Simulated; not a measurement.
# Se4In2Ag2, Hartree-Fock: a self-consistent calculation at fixed positions

Program: an electronic-structure code (development build), plane waves with its own PAW datasets. The cell is a known structure type with other elements put in, then strained and with its atoms displaced. It was generated, and needn't be a real material.

## Input

Lengths are in Å, energies in eV and positions fractional. Keys for the starting density, mixing and convergence are left out.

```yaml
crystal:
  lattice:
    - [1.931029, 3.349252, 0.01308]
    - [-2.041613, 3.413098, -0.021697]
    - [0.13166, -0.018834, 14.59163]
  atoms:
    - { symbol: Se, position: [0.313038, 0.333069, 0.079099] }
    - { symbol: Se, position: [0.682282, 0.67321, 0.580105] }
    - { symbol: Se, position: [0.32277, 0.343335, 0.4136] }
    - { symbol: Se, position: [0.685611, 0.670544, 0.920219] }
    - { symbol: In, position: [0.999494, 0.965441, 0.002007] }
    - { symbol: In, position: [0.011019, 0.010162, 0.490695] }
    - { symbol: Ag, position: [0.351087, 0.321266, 0.249096] }
    - { symbol: Ag, position: [0.667911, 0.668601, 0.749879] }
kpoints:
  mp_grid: { grid: [3, 3, 1], shift: [0, 0, 0] }
magnetization:
  spin_polarized: false
scf:
  occupations: { method: gaussian, width: 0.0118 }
hamiltonian:
  pseudopotentials: { kind: paw }
  xc: hf
basis:
  ecutwfc: 420
```

## Result

The hybrid ran on the mesh above. Its free energy and density were then corrected to a 5×5×2 mesh, by adding the change that a PBE run showed between the two meshes.

- Free energy: -47866.1070 eV per cell, -5983.2634 eV per atom (its zero depends on the PAW datasets)
- Valence electrons: 128
- k-points at the start of the run: 5
- Spin: not polarised

Electrons near each atom are the smooth valence density's integral over a sphere (radii in Å: Se 1.40, In 1.40, Ag 1.40). The spheres may overlap, only waves up to 11 Å⁻¹ are summed, and the values aren't ionic charges.

| Atom | Electrons |
|---|---|
| Se 1 | 15.43 |
| Se 2 | 15.33 |
| Se 3 | 15.45 |
| Se 4 | 15.43 |
| In 5 | 11.68 |
| In 6 | 11.59 |
| Ag 7 | 18.14 |
| Ag 8 | 18.08 |

Long-wave Fourier components of the smooth valence density, as the integral over the cell of the density times exp(-iG·r), in electrons:

| h k l | d, Å | Re | Im |
|---|---|---|---|
| 0 0 1 | 14.590 | 0.49 | -1.35 |
| 0 0 2 | 7.295 | 18.9 | 1.46 |
| 0 0 3 | 4.863 | 1.87 | -2.06 |
| 0 0 4 | 3.647 | 23.3 | 0.86 |
| 0 1 0 | 3.473 | -20.1 | 1.62 |
| 0 1 -1 | 3.391 | 44.5 | 2.09 |
| 1 1 0 | 3.380 | -25.0 | 2.08 |
| 1 0 0 | 3.376 | -17.6 | 0.47 |
| 0 1 1 | 3.366 | -44.1 | 1.06 |
| 1 0 1 | 3.300 | -42.9 | 1.17 |
| 1 1 -1 | 3.294 | -43.3 | 4.19 |
| 1 1 1 | 3.291 | 40.5 | 0.69 |
| 1 0 -1 | 3.279 | 44.0 | -0.93 |
| 0 1 -2 | 3.156 | 15.7 | 2.68 |

This state isn't known to be the ground state.
